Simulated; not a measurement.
# Ni4Cd, PBE: a self-consistent calculation at fixed positions

Program: an electronic-structure code (development build), plane waves with its own PAW datasets. The cell is a known structure type with other elements put in, then strained and with its atoms displaced. It was generated, and needn't be a real material.

## Input

Lengths are in Å, energies in eV and positions fractional. Keys for the starting density, mixing and convergence are left out.

```yaml
crystal:
  lattice:
    - [-0.03876, -0.020367, 3.528347]
    - [2.893121, -3.081694, 1.749342]
    - [2.963245, 3.113058, -1.811851]
  atoms:
    - { symbol: Ni, position: [0.350446, 0.840455, 0.590738] }
    - { symbol: Ni, position: [0.14529, 0.413317, 0.726468] }
    - { symbol: Ni, position: [0.632875, 0.199833, 0.437574] }
    - { symbol: Ni, position: [0.797116, 0.61468, 0.223266] }
    - { symbol: Cd, position: [0.992365, 0.017518, 0.972114] }
kpoints:
  mp_grid: { grid: [6, 4, 4], shift: [0.5, 0.0, 0.5] }
magnetization:
  spin_polarized: false
scf:
  occupations: { method: fermi_dirac }
  lower_state_search: "off"
hamiltonian:
  pseudopotentials: { kind: paw }
  xc: pbe
basis:
  ecutwfc: 420
```

## Result

- Free energy: -31612.1836 eV per cell, -6322.4367 eV per atom (its zero depends on the PAW datasets)
- Energy extrapolated to zero smearing: -31612.0432 eV per cell
- Valence electrons: 92
- k-points at the start of the run: 48
- Spin: not polarised

Electrons near each atom are the smooth valence density's integral over a sphere (radii in Å: Ni 1.38, Cd 1.40). The spheres may overlap, only waves up to 11 Å⁻¹ are summed, and the values aren't ionic charges.

| Atom | Electrons |
|---|---|
| Ni 1 | 17.83 |
| Ni 2 | 17.81 |
| Ni 3 | 17.87 |
| Ni 4 | 17.57 |
| Cd 5 | 19.14 |

Long-wave Fourier components of the smooth valence density, as its integral over the cell times exp(-iG·r), in electrons:

| h k l | d, Å | Re | Im |
|---|---|---|---|
| 0 0 1 | 4.270 | -11.2 | 5.32 |
| 0 1 0 | 4.227 | 4.27 | -1.24 |
| 0 1 -1 | 3.087 | -1.82 | 0.11 |
| 1 1 -1 | 3.077 | 3.25 | -4.33 |
| 1 0 -1 | 3.051 | -5.30 | -1.51 |
| 1 0 0 | 3.049 | 8.69 | 2.01 |
| 1 1 0 | 2.993 | 0.86 | -3.97 |
| 0 1 1 | 2.928 | 7.91 | 6.58 |
| 1 1 -2 | 2.186 | 51.1 | -6.26 |
| 1 -1 0 | 2.154 | -7.99 | -1.35 |
| 1 2 -1 | 2.153 | -6.11 | -1.84 |
| 1 0 -2 | 2.147 | 5.07 | -0.18 |
| 1 0 1 | 2.145 | 48.6 | 8.01 |
| 0 0 2 | 2.135 | 0.78 | -5.70 |

This state isn't known to be the ground state.
